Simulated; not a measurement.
# Er2, r2SCAN +U with spin-orbit coupling: a self-consistent calculation at fixed positions

Program: an electronic-structure code (development build), plane waves with its own PAW datasets. The cell is a known structure type with other elements put in, then strained and with its atoms displaced. It was generated, and needn't be a real material.

## Input

Lengths are in Å, energies in eV and positions fractional. Keys for the starting density, mixing and convergence are left out.

```yaml
crystal:
  lattice:
    - [1.824241, 3.096226, -0.055739]
    - [-1.77986, 3.070603, 0.00397]
    - [-0.09398, -0.047045, 5.723397]
  atoms:
    - { symbol: Er, position: [0.42732, 0.318543, 0.241823] }
    - { symbol: Er, position: [0.6905, 0.633589, 0.75063] }
kpoints:
  mp_grid: { grid: [6, 6, 3], shift: [0.0, 0.0, 0.0] }
magnetization:
  noncollinear: true
  spin_orbit: true
scf:
  occupations: { method: cold, width: 0.0135 }
hamiltonian:
  pseudopotentials: { kind: paw_fr }
  xc: r2scan
  hubbard:
    projectors: all-electron-ortho-atomic
    sites: [{ species: Er, l: f, u_eff: 4.63 }]
basis:
  ecutwfc: 500
```

## Result

- Free energy: -24148.5412 eV per cell, -12074.2706 eV per atom (its zero depends on the PAW datasets)
- Energy extrapolated to zero smearing: -24148.5412 eV per cell
- Valence electrons: 44
- k-points at the start of the run: 56
- Spin: spinor wavefunctions, with every site's spin moment under 0.01 μB

Electrons near each atom are the smooth valence density's integral over a sphere (radii in Å: Er 1.40). The spheres may overlap, only waves up to 11 Å⁻¹ are summed, and the values aren't ionic charges.

| Atom | Electrons |
|---|---|
| Er 1 | 20.06 |
| Er 2 | 20.06 |

Eigenvalues of the Hubbard occupation matrices (spin and orbital together):

- Er 1 4f: 0.00 0.00 0.98 0.98 0.98 0.98 0.99 0.99 1.00 1.00 1.00 1.00 1.00 1.00
- Er 2 4f: 0.00 0.00 0.98 0.98 0.98 0.98 0.99 0.99 1.00 1.00 1.00 1.00 1.00 1.00

Long-wave Fourier components of the smooth valence density, as its integral over the cell times exp(-iG·r), in electrons:

| h k l | d, Å | Re | Im |
|---|---|---|---|
| 0 0 1 | 5.721 | 1.07 | 0.03 |
| 1 0 0 | 3.129 | -18.8 | 7.29 |
| 0 1 0 | 3.092 | -16.0 | -2.43 |
| 1 1 0 | 3.083 | -6.98 | 1.56 |
| 0 0 2 | 2.860 | -28.2 | -1.34 |
| 1 0 -1 | 2.789 | 18.4 | -7.67 |
| 0 1 1 | 2.743 | -23.1 | -4.06 |
| 1 1 -1 | 2.732 | -26.0 | 6.46 |
| 1 0 1 | 2.704 | -19.4 | 6.99 |
| 0 1 -1 | 2.697 | 22.2 | 2.83 |
| 1 1 1 | 2.696 | 25.7 | -5.11 |
| 1 0 -2 | 2.151 | 14.8 | -6.57 |
| 0 1 2 | 2.121 | 11.0 | 2.20 |
| 1 1 -2 | 2.114 | 4.04 | -1.11 |

This state isn't known to be the ground state. An open f shell has many self-consistent states, and a run often ends in a higher one.
